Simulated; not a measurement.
# Yb5O6Pb2, r2SCAN: a self-consistent calculation at fixed positions

Program: an electronic-structure code (development build), plane waves with its own PAW datasets. The cell is a known structure type with other elements put in, then strained and with its atoms displaced. It was generated, and needn't be a real material.

## Input

Lengths are in Å, energies in eV and positions fractional. Keys for the starting density, mixing and convergence are left out.

```yaml
crystal:
  lattice:
    - [3.119326, 4.954531, -0.154313]
    - [-3.154732, 4.974973, -0.063575]
    - [-0.098209, -0.136155, 6.730889]
  atoms:
    - { symbol: Yb, position: [0.007192, 0.992686, 0.255605], spin: 1.0 }
    - { symbol: O, position: [0.39937, 0.600064, 0.826991] }
    - { symbol: O, position: [0.007305, 0.399103, 0.829568] }
    - { symbol: O, position: [0.611391, 0.998395, 0.830639] }
    - { symbol: O, position: [0.596382, 0.387623, 0.21886] }
    - { symbol: O, position: [0.010153, 0.598422, 0.214281] }
    - { symbol: O, position: [0.392636, 0.997851, 0.206075] }
    - { symbol: Yb, position: [0.523546, 0.481955, 0.534958], spin: 1.0 }
    - { symbol: Yb, position: [0.013884, 0.506929, 0.520875], spin: -1.0 }
    - { symbol: Yb, position: [0.5098, 0.997194, 0.53844], spin: -1.0 }
    - { symbol: Pb, position: [0.324914, 0.337609, 0.025098] }
    - { symbol: Pb, position: [0.669943, 0.657543, 0.023451] }
    - { symbol: Yb, position: [0.008168, 0.99541, 0.738369], spin: 1.0 }
kpoints:
  mp_grid: { grid: [4, 4, 3], shift: [0.0, 0.0, 0.0] }
magnetization:
  spin_polarized: true
scf:
  occupations: { method: methfessel_paxton, width: 0.0175 }
hamiltonian:
  pseudopotentials: { kind: paw }
  xc: r2scan
basis:
  ecutwfc: 500
```

## Result

- Free energy: -96284.0724 eV per cell, -7406.4671 eV per atom (its zero depends on the PAW datasets)
- Energy extrapolated to zero smearing: -96284.0724 eV per cell
- Valence electrons: 184
- k-points at the start of the run: 26
- Spin: collinear
- Total spin moment of the cell: about -0.4 μB

Electrons near each atom are the smooth valence density's integral over a sphere (radii in Å: Yb 1.40, O 0.95, Pb 1.40). The spheres may overlap, only waves up to 11 Å⁻¹ are summed, and the values aren't ionic charges. The spin moments are the program's own, from other spheres that don't overlap.

| Atom | Electrons | Spin moment, μB |
|---|---|---|
| Yb 1 | 22.12 | 0.05 |
| O 2 | 5.74 | 0.00 |
| O 3 | 5.72 | 0.00 |
| O 4 | 5.72 | -0.01 |
| O 5 | 5.72 | -0.01 |
| O 6 | 5.75 | -0.01 |
| O 7 | 5.68 | 0.00 |
| Yb 8 | 22.46 | -0.11 |
| Yb 9 | 22.43 | -0.18 |
| Yb 10 | 22.49 | -0.26 |
| Pb 11 | 12.19 | 0.01 |
| Pb 12 | 12.18 | 0.00 |
| Yb 13 | 22.15 | 0.00 |

Long-wave Fourier components of the smooth valence density, as its integral over the cell times exp(-iG·r), in electrons:

| h k l | d, Å | Re | Im |
|---|---|---|---|
| 0 0 1 | 6.724 | -30.9 | 7.54 |
| 0 1 0 | 5.320 | 2.45 | 0.06 |
| 1 0 0 | 5.283 | 3.97 | -0.21 |
| 1 1 0 | 4.961 | 3.56 | 3.05 |
| 1 0 -1 | 4.253 | 5.98 | 1.95 |
| 0 1 1 | 4.177 | 4.87 | 0.43 |
| 0 1 -1 | 4.168 | 4.53 | 1.16 |
| 1 1 -1 | 4.075 | 4.15 | -1.35 |
| 1 0 1 | 4.062 | 3.48 | -6.96 |
| 1 1 1 | 3.914 | 4.60 | -4.21 |
| 0 0 2 | 3.362 | 8.92 | -20.9 |
| 1 -1 0 | 3.136 | 19.8 | -4.61 |
| 1 2 0 | 2.935 | 19.9 | -2.92 |
| 2 1 0 | 2.916 | 18.4 | 3.68 |

This state isn't known to be the ground state.
